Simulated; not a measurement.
# Ga2Mo, PBE: a self-consistent calculation at fixed positions

Program: an electronic-structure code (development build), plane waves with its own PAW datasets. The cell is a known structure type with other elements put in, at an estimated volume. It was generated, and needn't be a real material.

## Input

Lengths are in Å, energies in eV and positions fractional. Keys for the starting density, mixing and convergence are left out.

```yaml
crystal:
  lattice:
    - [0.0, 3.35733464, 0.0]
    - [3.35733464, 0.0, 0.0]
    - [1.67866783, 1.67866783, -4.08979941]
  atoms:
    - { symbol: Ga, position: [0.3347, 0.3347, 0.3306] }
    - { symbol: Ga, position: [0.6653, 0.6653, 0.6694] }
    - { symbol: Mo, position: [0.0, 0.0, 0.0] }
kpoints:
  mp_grid: { grid: [6, 6, 5], shift: [0.0, 0.0, 0.0] }
magnetization:
  spin_polarized: false
scf:
  occupations: { method: fermi_dirac }
  lower_state_search: "off"
hamiltonian:
  pseudopotentials: { kind: paw }
  xc: pbe
basis:
  ecutwfc: 420
```

## Result

- Free energy: -12521.7482 eV per cell, -4173.9161 eV per atom (its zero depends on the PAW datasets)
- Energy extrapolated to zero smearing: -12521.7076 eV per cell
- Valence electrons: 40
- k-points at the start of the run: 55
- Spin: not polarised

Electrons near each atom are the smooth valence density's integral over a sphere (radii in Å: Ga 1.40, Mo 1.40). The spheres may overlap, only waves up to 11 Å⁻¹ are summed, and the values aren't ionic charges.

| Atom | Electrons |
|---|---|
| Ga 1 | 12.33 |
| Ga 2 | 12.33 |
| Mo 3 | 12.73 |

Long-wave Fourier components of the smooth valence density, as its integral over the cell times exp(-iG·r), in electrons:

| h k l | d, Å | Re | Im |
|---|---|---|---|
| 0 0 1 | 4.090 | -0.15 | 0.00 |
| 0 1 0 | 3.106 | -1.40 | 0.00 |
| 0 1 1 | 3.106 | -1.40 | 0.00 |
| 1 0 0 | 3.106 | -1.40 | 0.00 |
| 1 0 1 | 3.106 | -1.40 | 0.00 |
| 1 1 1 | 2.374 | 21.4 | 0.00 |
| 1 -1 0 | 2.374 | 21.4 | 0.00 |
| 0 1 2 | 2.116 | 19.2 | 0.00 |
| 0 1 -1 | 2.116 | 19.2 | 0.00 |
| 1 0 2 | 2.116 | 19.2 | 0.00 |
| 1 0 -1 | 2.116 | 19.2 | 0.00 |
| 1 1 2 | 2.053 | -2.32 | 0.00 |
| 1 -1 1 | 2.053 | -2.33 | 0.00 |
| 1 -1 -1 | 2.053 | -2.33 | 0.00 |

This state isn't known to be the ground state.
